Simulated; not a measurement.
# Ge2Ti2Tb, PBE: a self-consistent calculation at fixed positions

Program: an electronic-structure code (development build), plane waves with its own PAW datasets. The cell is a known structure type with other elements put in, at an estimated volume. It was generated, and needn't be a real material.

## Input

Lengths are in Å, energies in eV and positions fractional. Keys for the starting density, mixing and convergence are left out.

```yaml
crystal:
  lattice:
    - [0.0, 3.991239, 0.0]
    - [3.991239, 0.0, 0.0]
    - [1.995619, 1.995619, -5.315558]
  atoms:
    - { symbol: Ge, position: [0.375, 0.375, 0.25] }
    - { symbol: Ge, position: [0.625, 0.625, 0.75] }
    - { symbol: Ti, position: [0.75, 0.25, 0.5] }
    - { symbol: Ti, position: [0.25, 0.75, 0.5] }
    - { symbol: Tb, position: [0.0, 0.0, 0.0] }
kpoints:
  mp_grid: { grid: [5, 5, 4], shift: [0.5, 0.5, 0.5] }
magnetization:
  spin_polarized: false
scf:
  occupations: { method: fermi_dirac }
  lower_state_search: "off"
hamiltonian:
  pseudopotentials: { kind: paw }
  xc: pbe
basis:
  ecutwfc: 420
```

## Result

- Free energy: -23529.6670 eV per cell, -4705.9334 eV per atom (its zero depends on the PAW datasets)
- Energy extrapolated to zero smearing: -23529.2450 eV per cell
- Valence electrons: 71
- k-points at the start of the run: 30
- Spin: not polarised

Electrons near each atom are the smooth valence density's integral over a sphere (radii in Å: Ge 1.40, Ti 1.40, Tb 1.40). The spheres may overlap, only waves up to 11 Å⁻¹ are summed, and the values aren't ionic charges.

| Atom | Electrons |
|---|---|
| Ge 1 | 13.61 |
| Ge 2 | 13.61 |
| Ti 3 | 11.41 |
| Ti 4 | 11.41 |
| Tb 5 | 16.93 |

Long-wave Fourier components of the smooth valence density, as its integral over the cell times exp(-iG·r), in electrons:

| h k l | d, Å | Re | Im |
|---|---|---|---|
| 0 0 1 | 5.316 | -4.36 | 0.00 |
| 0 1 0 | 3.737 | -1.87 | 0.00 |
| 0 1 1 | 3.737 | -1.87 | 0.00 |
| 1 0 0 | 3.737 | -1.87 | 0.00 |
| 1 0 1 | 3.737 | -1.87 | 0.00 |
| 1 1 1 | 2.822 | 15.9 | 0.00 |
| 1 -1 0 | 2.822 | 15.9 | 0.00 |
| 0 0 2 | 2.658 | 5.55 | 0.00 |
| 0 1 2 | 2.650 | 23.3 | 0.00 |
| 0 1 -1 | 2.650 | 23.3 | 0.00 |
| 1 0 2 | 2.650 | 23.3 | 0.00 |
| 1 0 -1 | 2.650 | 23.3 | 0.00 |
| 1 1 0 | 2.493 | 22.2 | 0.00 |
| 1 1 2 | 2.493 | 22.2 | 0.00 |

This state isn't known to be the ground state.
